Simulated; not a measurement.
# NiO, PBE with spin-orbit coupling: a self-consistent calculation at fixed positions

Program: an electronic-structure code (development build), plane waves with its own PAW datasets. The cell matches entry 4320499 of the Crystallography Open Database, at 1.006 times its volume per atom.

## Input

Lengths are in Å, energies in eV and positions fractional. Keys for the starting density, mixing and convergence are left out.

```yaml
crystal:
  lattice:
    - [0.0, 2.102041, 2.102041]
    - [2.102041, 0.0, 2.102041]
    - [2.102041, 2.102041, 0.0]
  atoms:
    - { symbol: Ni, position: [0.0, 0.0, 0.0], spin: 2, spin_axis: [0.0, 0.70711, 0.70711] }
    - { symbol: O, position: [0.5, 0.5, 0.5] }
kpoints:
  mp_grid: { grid: [7, 7, 7], shift: [0.0, 0.0, 0.0] }
magnetization:
  noncollinear: true
  spin_orbit: true
scf:
  occupations: { method: cold, width: 0.0126 }
hamiltonian:
  pseudopotentials: { kind: paw_fr }
  xc: pbe
basis:
  ecutwfc: 420
```

## Result

- Free energy: -6405.9941 eV per cell, -3202.9971 eV per atom (its zero depends on the PAW datasets)
- Energy extrapolated to zero smearing: -6405.9941 eV per cell
- Valence electrons: 24
- k-points at the start of the run: 64
- Spin: spinor wavefunctions
- Total spin moment of the cell: about (0.0, 1.3, 1.3) μB

Electrons near each atom are the smooth valence density's integral over a sphere (radii in Å: Ni 1.38, O 0.95). The spheres may overlap, only waves up to 11 Å⁻¹ are summed, and the values aren't ionic charges. The spin moments are the program's own, under a smooth weight round each atom that overlaps its neighbours', so an atom can show some of a neighbour's spin and they needn't add up to the total.

| Atom | Electrons | Spin moment (x, y, z), μB |
|---|---|---|
| Ni 1 | 17.60 | 0.00, 1.05, 1.05 |
| O 2 | 5.67 | 0.00, 0.34, 0.34 |

Long-wave Fourier components of the smooth valence density, as its integral over the cell times exp(-iG·r), in electrons:

| h k l | d, Å | Re | Im |
|---|---|---|---|
| 0 0 1 | 2.427 | 8.29 | 0.00 |
| 0 1 0 | 2.427 | 8.29 | 0.00 |
| 1 0 0 | 2.427 | 8.29 | 0.00 |
| 1 1 1 | 2.427 | 8.29 | 0.00 |
| 0 1 1 | 2.102 | 14.1 | 0.00 |
| 1 0 1 | 2.102 | 14.1 | 0.00 |
| 1 1 0 | 2.102 | 14.1 | 0.00 |
| 0 1 -1 | 1.486 | 9.54 | 0.00 |
| 1 0 -1 | 1.486 | 9.54 | 0.00 |
| 1 1 2 | 1.486 | 9.54 | 0.00 |
| 1 2 1 | 1.486 | 9.54 | 0.00 |
| 1 -1 0 | 1.486 | 9.54 | 0.00 |
| 2 1 1 | 1.486 | 9.54 | 0.00 |
| 0 1 2 | 1.268 | 5.05 | 0.00 |

This state isn't known to be the ground state.
